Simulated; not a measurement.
# Co2Cl4, PBE with spin-orbit coupling: a self-consistent calculation at fixed positions

Program: an electronic-structure code (development build), plane waves with its own PAW datasets. The cell is a known structure type with other elements put in, at an estimated volume. It was generated, and needn't be a real material.

## Input

Lengths are in Å, energies in eV and positions fractional. Keys for the starting density, mixing and convergence are left out.

```yaml
crystal:
  lattice:
    - [1.77441385, 3.07337819, 0.0]
    - [5.32324356, -3.07337819, 0.0]
    - [0.0, -2.04891513, 5.78783698]
  atoms:
    - { symbol: Co, position: [0.0, 0.0, 0.0], spin: 3, spin_axis: [0.0, -0.33371, 0.94268] }
    - { symbol: Co, position: [0.5, 0.5, 0.0], spin: 3, spin_axis: [0.0, -0.33371, 0.94268] }
    - { symbol: Cl, position: [0.375, 0.875, 0.75] }
    - { symbol: Cl, position: [0.875, 0.375, 0.75] }
    - { symbol: Cl, position: [0.125, 0.625, 0.25] }
    - { symbol: Cl, position: [0.625, 0.125, 0.25] }
kpoints:
  mp_grid: { grid: [5, 3, 3], shift: [0.0, 0.5, 0.5] }
magnetization:
  noncollinear: true
  spin_orbit: true
scf:
  occupations: { method: fermi_dirac }
hamiltonian:
  pseudopotentials: { kind: paw_fr }
  xc: pbe
basis:
  ecutwfc: 420
```

## Result

- Free energy: -14574.0053 eV per cell, -2429.0009 eV per atom (its zero depends on the PAW datasets)
- Energy extrapolated to zero smearing: -14573.9471 eV per cell
- Valence electrons: 62
- k-points at the start of the run: 23
- Spin: spinor wavefunctions
- Total spin moment of the cell: about (0.0, -0.5, 6.0) μB

Electrons near each atom are the smooth valence density's integral over a sphere (radii in Å: Co 1.39, Cl 1.28). The spheres may overlap, only waves up to 11 Å⁻¹ are summed, and the values aren't ionic charges. The spin moments are the program's own, under a smooth weight round each atom that overlaps its neighbours', so an atom can show some of a neighbour's spin and they needn't add up to the total.

| Atom | Electrons | Spin moment (x, y, z), μB |
|---|---|---|
| Co 1 | 16.03 | 0.01, -0.18, 2.43 |
| Co 2 | 16.03 | 0.01, -0.18, 2.43 |
| Cl 3 | 6.20 | 0.00, -0.01, 0.18 |
| Cl 4 | 6.20 | 0.00, -0.01, 0.18 |
| Cl 5 | 6.20 | 0.00, -0.01, 0.18 |
| Cl 6 | 6.20 | 0.00, -0.01, 0.18 |

Long-wave Fourier components of the smooth valence density, as its integral over the cell times exp(-iG·r), in electrons:

| h k l | d, Å | Re | Im |
|---|---|---|---|
| 0 0 1 | 5.788 | 30.6 | 0.00 |
| 1 -1 -1 | 3.026 | 24.9 | 0.00 |
| 0 2 0 | 3.026 | 24.9 | 0.00 |
| 1 1 0 | 3.026 | 24.9 | 0.00 |
| 1 -1 0 | 2.897 | 11.2 | 0.00 |
| 0 2 1 | 2.897 | 11.2 | 0.00 |
| 1 1 -1 | 2.897 | 11.2 | 0.00 |
| 0 0 2 | 2.894 | 11.3 | 0.00 |
| 0 2 -1 | 2.508 | 32.8 | 0.00 |
| 1 -1 -2 | 2.508 | 32.8 | 0.00 |
| 1 1 1 | 2.508 | 32.8 | 0.00 |
| 1 -1 1 | 2.301 | 21.2 | 0.00 |
| 0 2 2 | 2.301 | 21.2 | 0.00 |
| 1 1 -2 | 2.301 | 21.2 | 0.00 |

This state isn't known to be the ground state.
